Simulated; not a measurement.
# Ti2As2Te2, PBEsol: a self-consistent calculation at fixed positions

Program: an electronic-structure code (development build), plane waves with its own PAW datasets. The cell is strained, with displaced atoms. It was generated, and needn't be a real material.

## Input

Lengths are in Å, energies in eV and positions fractional. Keys for the starting density, mixing and convergence are left out.

```yaml
crystal:
  lattice:
    - [-0.009922, 5.234495, -0.004722]
    - [3.584968, -0.006754, -0.008896]
    - [1.80345, 2.619626, -6.388903]
  atoms:
    - { symbol: Ti, position: [0.121251, 0.61472, 0.756344] }
    - { symbol: Ti, position: [0.857217, 0.403424, 0.244224] }
    - { symbol: As, position: [0.250518, 0.992718, 0.004441] }
    - { symbol: As, position: [0.752393, 0.020085, 0.992915] }
    - { symbol: Te, position: [0.290129, 0.290137, 0.418988] }
    - { symbol: Te, position: [0.740781, 0.728872, 0.567472] }
kpoints:
  mp_grid: { grid: [4, 5, 3], shift: [0.0, 0.5, 0.5] }
magnetization:
  spin_polarized: false
scf:
  occupations: { method: fermi_dirac }
  lower_state_search: "off"
hamiltonian:
  pseudopotentials: { kind: paw }
  xc: pbesol
basis:
  ecutwfc: 420
```

## Result

- Free energy: -28381.1062 eV per cell, -4730.1844 eV per atom (its zero depends on the PAW datasets)
- Energy extrapolated to zero smearing: -28381.0790 eV per cell
- Valence electrons: 86
- k-points at the start of the run: 31
- Spin: not polarised

Electrons near each atom are the smooth valence density's integral over a sphere (radii in Å: Ti 1.40, As 1.40, Te 1.40). The spheres may overlap, only waves up to 11 Å⁻¹ are summed, and the values aren't ionic charges.

| Atom | Electrons |
|---|---|
| Ti 1 | 10.95 |
| Ti 2 | 11.00 |
| As 3 | 14.12 |
| As 4 | 14.17 |
| Te 5 | 14.21 |
| Te 6 | 14.22 |

Long-wave Fourier components of the smooth valence density, as its integral over the cell times exp(-iG·r), in electrons:

| h k l | d, Å | Re | Im |
|---|---|---|---|
| 0 0 1 | 6.382 | 2.97 | -0.83 |
| 1 0 1 | 4.846 | 6.18 | 1.38 |
| 1 0 0 | 4.840 | 9.25 | 1.26 |
| 0 1 1 | 3.456 | 5.72 | 0.02 |
| 0 1 0 | 3.447 | 5.01 | 0.09 |
| 1 0 2 | 3.304 | 3.20 | -0.81 |
| 1 0 -1 | 3.299 | 1.51 | -2.44 |
| 0 0 2 | 3.191 | 17.3 | 1.40 |
| 1 -1 0 | 2.963 | 2.86 | -2.53 |
| 1 1 1 | 2.953 | 5.04 | -2.28 |
| 0 1 2 | 2.748 | 40.5 | -0.76 |
| 0 1 -1 | 2.735 | 36.9 | -2.41 |
| 1 -1 -1 | 2.691 | -14.5 | 1.43 |
| 1 1 2 | 2.685 | -13.6 | 1.02 |

This state isn't known to be the ground state.
